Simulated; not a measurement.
# Te10Hf2, r2SCAN: a self-consistent calculation at fixed positions

Program: an electronic-structure code (development build), plane waves with its own PAW datasets. The cell is strained, with displaced atoms. It was generated, and needn't be a real material.

## Input

Lengths are in Å, energies in eV and positions fractional. Keys for the starting density, mixing and convergence are left out.

```yaml
crystal:
  lattice:
    - [3.915194, -0.04731, -0.063772]
    - [2.043853, -7.248389, -0.121188]
    - [0.220314, -0.169213, -13.515574]
  atoms:
    - { symbol: Te, position: [0.660602, 0.670239, 0.748984] }
    - { symbol: Te, position: [0.2958, 0.354523, 0.26302] }
    - { symbol: Te, position: [0.220228, 0.569098, 0.550759] }
    - { symbol: Te, position: [0.758578, 0.424208, 0.069028] }
    - { symbol: Te, position: [0.788297, 0.395695, 0.443063] }
    - { symbol: Te, position: [0.13493, 0.567418, 0.934853] }
    - { symbol: Hf, position: [0.29421, 0.394682, 0.736362] }
    - { symbol: Hf, position: [0.698579, 0.622638, 0.25743] }
    - { symbol: Te, position: [0.863923, 0.161553, 0.866482] }
    - { symbol: Te, position: [0.062676, 0.888002, 0.351876] }
    - { symbol: Te, position: [0.131824, 0.850289, 0.154087] }
    - { symbol: Te, position: [0.878958, 0.128555, 0.658919] }
kpoints:
  mp_grid: { grid: [5, 3, 2], shift: [0.0, 0.5, 0.0] }
magnetization:
  spin_polarized: false
scf:
  occupations: { method: fermi_dirac, width: 0.0273 }
  lower_state_search: "off"
hamiltonian:
  pseudopotentials: { kind: paw }
  xc: r2scan
basis:
  ecutwfc: 500
```

## Result

- Free energy: -101418.4846 eV per cell, -8451.5404 eV per atom (its zero depends on the PAW datasets)
- Energy extrapolated to zero smearing: -101418.4842 eV per cell
- Valence electrons: 212
- k-points at the start of the run: 16
- Spin: not polarised

Electrons near each atom are the smooth valence density's integral over a sphere (radii in Å: Te 1.40, Hf 1.40). The spheres may overlap, only waves up to 11 Å⁻¹ are summed, and the values aren't ionic charges.

| Atom | Electrons |
|---|---|
| Te 1 | 14.21 |
| Te 2 | 14.29 |
| Te 3 | 14.21 |
| Te 4 | 14.12 |
| Te 5 | 14.16 |
| Te 6 | 14.09 |
| Hf 7 | 24.00 |
| Hf 8 | 24.04 |
| Te 9 | 14.07 |
| Te 10 | 14.13 |
| Te 11 | 14.19 |
| Te 12 | 14.14 |

Long-wave Fourier components of the smooth valence density, as the integral over the cell of the density times exp(-iG·r), in electrons:

| h k l | d, Å | Re | Im |
|---|---|---|---|
| 0 0 1 | 13.507 | -4.16 | -1.54 |
| 0 1 0 | 7.221 | -64.8 | -1.85 |
| 0 0 2 | 6.754 | -50.7 | 2.22 |
| 0 1 1 | 6.434 | 32.0 | 0.17 |
| 0 1 -1 | 6.305 | -30.7 | 3.13 |
| 0 1 2 | 4.994 | 6.66 | -4.29 |
| 0 1 -2 | 4.874 | 2.42 | -7.60 |
| 0 0 3 | 4.502 | 7.90 | 1.02 |
| 0 1 3 | 3.863 | -13.9 | -5.35 |
| 1 1 0 | 3.799 | 24.4 | 3.27 |
| 0 1 -3 | 3.780 | 15.3 | -4.05 |
| 1 0 0 | 3.755 | 24.9 | 4.66 |
| 1 1 1 | 3.694 | -29.7 | -5.47 |
| 1 0 1 | 3.640 | 12.3 | 1.84 |

This state isn't known to be the ground state.
